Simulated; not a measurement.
# P2Ba2H4O8, r2SCAN: a self-consistent calculation at fixed positions

Program: an electronic-structure code (development build), plane waves with its own PAW datasets. The cell is a known structure type with other elements put in, at an estimated volume. It was generated, and needn't be a real material.

## Input

Lengths are in Å, energies in eV and positions fractional. Keys for the starting density, mixing and convergence are left out.

```yaml
crystal:
  lattice:
    - [6.065901, 0.0, 4.481607]
    - [0.0, 6.102276, 0.0]
    - [-1.556273, 0.0, 4.481607]
  atoms:
    - { symbol: P, position: [0.2458, 0.75, 0.2883] }
    - { symbol: P, position: [0.7542, 0.25, 0.7117] }
    - { symbol: Ba, position: [0.2619, 0.25, 0.7904] }
    - { symbol: Ba, position: [0.7381, 0.75, 0.2096] }
    - { symbol: H, position: [0.413101, 0.75, 0.791759] }
    - { symbol: H, position: [0.586899, 0.25, 0.208241] }
    - { symbol: O, position: [0.3998, 0.75, 0.9987] }
    - { symbol: O, position: [0.6002, 0.25, 0.0013] }
    - { symbol: O, position: [0.3355, 0.75, 0.5204] }
    - { symbol: O, position: [0.6645, 0.25, 0.4796] }
    - { symbol: H, position: [0.0, 0.5, 0.5] }
    - { symbol: H, position: [0.0, 0.0, 0.5] }
    - { symbol: O, position: [0.1303, 0.55, 0.2878] }
    - { symbol: O, position: [0.8697, 0.05, 0.7122] }
    - { symbol: O, position: [0.8697, 0.45, 0.7122] }
    - { symbol: O, position: [0.1303, 0.95, 0.2878] }
kpoints:
  mp_grid: { grid: [3, 3, 4], shift: [0.5, 0.5, 0.0] }
magnetization:
  spin_polarized: false
scf:
  occupations: { method: gaussian, width: 0.1754 }
  lower_state_search: "off"
hamiltonian:
  pseudopotentials: { kind: paw }
  xc: r2scan
basis:
  ecutwfc: 500
```

## Result

- Free energy: -18065.9307 eV per cell, -1129.1207 eV per atom (its zero depends on the PAW datasets)
- Energy extrapolated to zero smearing: -18065.8700 eV per cell
- Valence electrons: 82
- k-points at the start of the run: 14
- Spin: not polarised

Electrons near each atom are the smooth valence density's integral over a sphere (radii in Å: P 1.39, Ba 1.40, H 0.66, O 0.95). The spheres may overlap, only waves up to 11 Å⁻¹ are summed, and the values aren't ionic charges.

| Atom | Electrons |
|---|---|
| P 1 | 10.84 |
| P 2 | 10.84 |
| Ba 3 | 7.35 |
| Ba 4 | 7.35 |
| H 5 | 1.07 |
| H 6 | 1.07 |
| O 7 | 6.16 |
| O 8 | 6.16 |
| O 9 | 6.02 |
| O 10 | 6.02 |
| H 11 | 0.79 |
| H 12 | 0.79 |
| O 13 | 6.03 |
| O 14 | 6.03 |
| O 15 | 6.03 |
| O 16 | 6.03 |

Long-wave Fourier components of the smooth valence density, as its integral over the cell times exp(-iG·r), in electrons:

| h k l | d, Å | Re | Im |
|---|---|---|---|
| 1 0 0 | 7.200 | -0.25 | 0.00 |
| 1 1 0 | 4.655 | 14.9 | 0.00 |
| 1 -1 0 | 4.655 | -14.9 | 0.00 |
| 0 0 1 | 4.529 | -4.48 | 0.00 |
| 1 0 1 | 4.482 | -16.1 | 0.00 |
| 0 1 1 | 3.637 | 16.4 | 0.00 |
| 0 1 -1 | 3.637 | -16.4 | 0.00 |
| 1 1 1 | 3.612 | -1.67 | 0.00 |
| 1 -1 1 | 3.612 | 1.67 | 0.00 |
| 2 0 0 | 3.600 | -14.7 | 0.00 |
| 1 0 -1 | 3.405 | 0.53 | 0.00 |
| 2 0 1 | 3.344 | -16.2 | 0.00 |
| 2 1 0 | 3.101 | -10.8 | 0.00 |
| 2 -1 0 | 3.101 | 10.8 | 0.00 |

This state isn't known to be the ground state.
